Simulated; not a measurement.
# SrPr2As2, r2SCAN: a self-consistent calculation at fixed positions

Program: an electronic-structure code (development build), plane waves with its own PAW datasets. The cell is a known structure type with other elements put in, then strained and with its atoms displaced. It was generated, and needn't be a real material.

## Input

Lengths are in Å, energies in eV and positions fractional. Keys for the starting density, mixing and convergence are left out.

```yaml
crystal:
  lattice:
    - [2.162389, 3.744932, 0.020224]
    - [-2.115082, 3.717619, -0.055871]
    - [0.145484, -2.53113, 9.156982]
  atoms:
    - { symbol: Sr, position: [0.013466, 0.007915, 0.002675] }
    - { symbol: Pr, position: [0.205719, 0.229425, 0.637883] }
    - { symbol: Pr, position: [0.759825, 0.812353, 0.377671] }
    - { symbol: As, position: [0.377761, 0.453136, 0.223456] }
    - { symbol: As, position: [0.583875, 0.552044, 0.763842] }
kpoints:
  mp_grid: { grid: [5, 5, 2], shift: [0.5, 0.5, 0.0] }
magnetization:
  spin_polarized: false
scf:
  occupations: { method: gaussian, width: 0.0121 }
  lower_state_search: standard
hamiltonian:
  pseudopotentials: { kind: paw }
  xc: r2scan
basis:
  ecutwfc: 500
```

## Result

- Free energy: -27183.8432 eV per cell, -5436.7686 eV per atom (its zero depends on the PAW datasets)
- Energy extrapolated to zero smearing: -27183.8422 eV per cell
- Valence electrons: 66
- k-points at the start of the run: 26
- Spin: not polarised

Electrons near each atom are the smooth valence density's integral over a sphere (radii in Å: Sr 1.40, Pr 1.40, As 1.40). The spheres may overlap, only waves up to 11 Å⁻¹ are summed, and the values aren't ionic charges.

| Atom | Electrons |
|---|---|
| Sr 1 | 8.01 |
| Pr 2 | 10.60 |
| Pr 3 | 10.50 |
| As 4 | 14.27 |
| As 5 | 14.37 |

Long-wave Fourier components of the smooth valence density, as its integral over the cell times exp(-iG·r), in electrons:

| h k l | d, Å | Re | Im |
|---|---|---|---|
| 0 0 1 | 9.140 | -3.39 | 0.77 |
| 0 0 2 | 4.570 | -18.7 | -2.08 |
| 1 0 0 | 3.709 | -10.1 | -2.47 |
| 1 1 -1 | 3.702 | -6.63 | -1.63 |
| 0 1 0 | 3.639 | -12.5 | -0.45 |
| 0 1 -1 | 3.594 | -2.52 | 0.61 |
| 1 1 0 | 3.591 | 5.88 | 0.93 |
| 1 0 -1 | 3.576 | 5.37 | -1.27 |
| 1 0 1 | 3.313 | -2.17 | -2.50 |
| 1 1 -2 | 3.291 | -5.42 | -0.48 |
| 0 1 1 | 3.201 | 2.31 | -1.69 |
| 0 1 -2 | 3.112 | 36.6 | -2.44 |
| 1 1 1 | 3.071 | 33.3 | 1.15 |
| 1 0 -2 | 3.048 | 34.4 | 2.78 |

This state isn't known to be the ground state.
